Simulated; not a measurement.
# V2O4, r2SCAN0: a self-consistent calculation at fixed positions

Program: an electronic-structure code (development build), plane waves with its own PAW datasets. The cell is a known structure type with other elements put in, then strained and with its atoms displaced. It was generated, and needn't be a real material.

## Input

Lengths are in Å, energies in eV and positions fractional. Keys for the starting density, mixing and convergence are left out.

```yaml
crystal:
  lattice:
    - [4.413746, 0.123221, -0.061966]
    - [0.123221, 4.37258, -0.097745]
    - [-0.039928, -0.062983, 2.904065]
  atoms:
    - { symbol: V, position: [0.983043, 0.995385, 0.992339] }
    - { symbol: V, position: [0.506427, 0.494818, 0.48964] }
    - { symbol: O, position: [0.273373, 0.27658, 0.022002] }
    - { symbol: O, position: [0.240145, 0.791382, 0.492603] }
    - { symbol: O, position: [0.707701, 0.733441, 0.994377] }
    - { symbol: O, position: [0.777176, 0.196446, 0.502991] }
kpoints:
  mp_grid: { grid: [3, 3, 4], shift: [0, 0, 0] }
magnetization:
  spin_polarized: false
scf:
  occupations: { method: fermi_dirac }
hamiltonian:
  pseudopotentials: { kind: paw }
  xc: r2scan0
basis:
  ecutwfc: 500
```

## Result

The hybrid ran on the mesh above. Its free energy and density were then corrected to a 4×4×6 mesh, by adding the change that an r2SCAN run showed between the two meshes.

- Free energy: -8105.4429 eV per cell, -1350.9071 eV per atom (its zero depends on the PAW datasets)
- Valence electrons: 50
- k-points at the start of the run: 19
- Spin: not polarised

Electrons near each atom are the smooth valence density's integral over a sphere (radii in Å: V 1.40, O 0.95). The spheres may overlap, only waves up to 11 Å⁻¹ are summed, and the values aren't ionic charges.

| Atom | Electrons |
|---|---|
| V 1 | 13.83 |
| V 2 | 13.90 |
| O 3 | 5.80 |
| O 4 | 5.88 |
| O 5 | 5.87 |
| O 6 | 5.95 |

Long-wave Fourier components of the smooth valence density, as the integral over the cell of the density times exp(-iG·r), in electrons:

| h k l | d, Å | Re | Im |
|---|---|---|---|
| 1 0 0 | 4.407 | -1.02 | 1.22 |
| 0 1 0 | 4.364 | 1.65 | 0.11 |
| 1 1 0 | 3.190 | 17.1 | 0.70 |
| 1 -1 0 | 3.019 | 16.9 | 1.64 |
| 0 0 1 | 2.901 | -0.04 | -0.72 |
| 0 1 -1 | 2.465 | 11.0 | -0.42 |
| 1 0 -1 | 2.453 | 12.3 | -0.39 |
| 1 0 1 | 2.395 | 10.2 | 1.24 |
| 0 1 1 | 2.370 | 9.75 | 1.23 |
| 2 0 0 | 2.204 | -0.64 | 0.82 |
| 1 1 -1 | 2.202 | -13.5 | 0.68 |
| 0 2 0 | 2.182 | 0.14 | 0.72 |
| 1 -1 1 | 2.104 | 12.3 | 0.54 |
| 1 1 1 | 2.095 | -12.4 | 0.92 |

This state isn't known to be the ground state.
